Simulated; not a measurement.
# Hf2As4, PBE: a self-consistent calculation at fixed positions

Program: an electronic-structure code (development build), plane waves with its own PAW datasets. The cell is a known structure type with other elements put in, at an estimated volume. It was generated, and needn't be a real material.

## Input

Lengths are in Å, energies in eV and positions fractional. Keys for the starting density, mixing and convergence are left out.

```yaml
crystal:
  lattice:
    - [0.0, 3.412837, 0.0]
    - [4.688514, -1.706418, 0.0]
    - [-0.776234, 1.706418, -6.957358]
  atoms:
    - { symbol: Hf, position: [0.8452, 0.3922, 0.7018] }
    - { symbol: Hf, position: [0.1548, 0.6078, 0.2982] }
    - { symbol: As, position: [0.1665, 0.2568, 0.9688] }
    - { symbol: As, position: [0.8785, 0.7432, 0.0312] }
    - { symbol: As, position: [0.5933, 0.8021, 0.6067] }
    - { symbol: As, position: [0.3979, 0.1979, 0.3933] }
kpoints:
  mp_grid: { grid: [6, 4, 3], shift: [0.0, 0.0, 0.0] }
magnetization:
  spin_polarized: false
scf:
  occupations: { method: fermi_dirac, width: 0.0659 }
  lower_state_search: "off"
hamiltonian:
  pseudopotentials: { kind: paw }
  xc: pbe
basis:
  ecutwfc: 420
```

## Result

- Free energy: -50870.3648 eV per cell, -8478.3941 eV per atom (its zero depends on the PAW datasets)
- Energy extrapolated to zero smearing: -50870.3365 eV per cell
- Valence electrons: 112
- k-points at the start of the run: 38
- Spin: not polarised

Electrons near each atom are the smooth valence density's integral over a sphere (radii in Å: Hf 1.40, As 1.40). The spheres may overlap, only waves up to 11 Å⁻¹ are summed, and the values aren't ionic charges.

| Atom | Electrons |
|---|---|
| Hf 1 | 24.22 |
| Hf 2 | 24.22 |
| As 3 | 14.24 |
| As 4 | 14.24 |
| As 5 | 14.24 |
| As 6 | 14.24 |

Long-wave Fourier components of the smooth valence density, as its integral over the cell times exp(-iG·r), in electrons:

| h k l | d, Å | Re | Im |
|---|---|---|---|
| 0 0 1 | 6.957 | -8.81 | 0.00 |
| 0 1 0 | 4.660 | -26.7 | 0.00 |
| 0 1 -1 | 4.087 | -12.6 | 0.00 |
| 0 1 1 | 3.687 | 16.9 | 0.00 |
| 0 0 2 | 3.479 | -6.00 | 0.00 |
| 1 0 0 | 3.149 | 15.9 | -2.27 |
| 1 -1 1 | 3.149 | 15.9 | -2.27 |
| 1 -1 0 | 3.097 | -12.8 | -2.04 |
| 1 0 1 | 3.097 | -12.8 | -2.04 |
| 0 1 -2 | 2.949 | 8.97 | 0.00 |
| 1 0 -1 | 2.685 | 46.8 | -0.65 |
| 1 -1 2 | 2.685 | 46.8 | -0.65 |
| 0 1 2 | 2.650 | 33.6 | 0.00 |
| 1 0 2 | 2.591 | 22.6 | -2.05 |

This state isn't known to be the ground state.
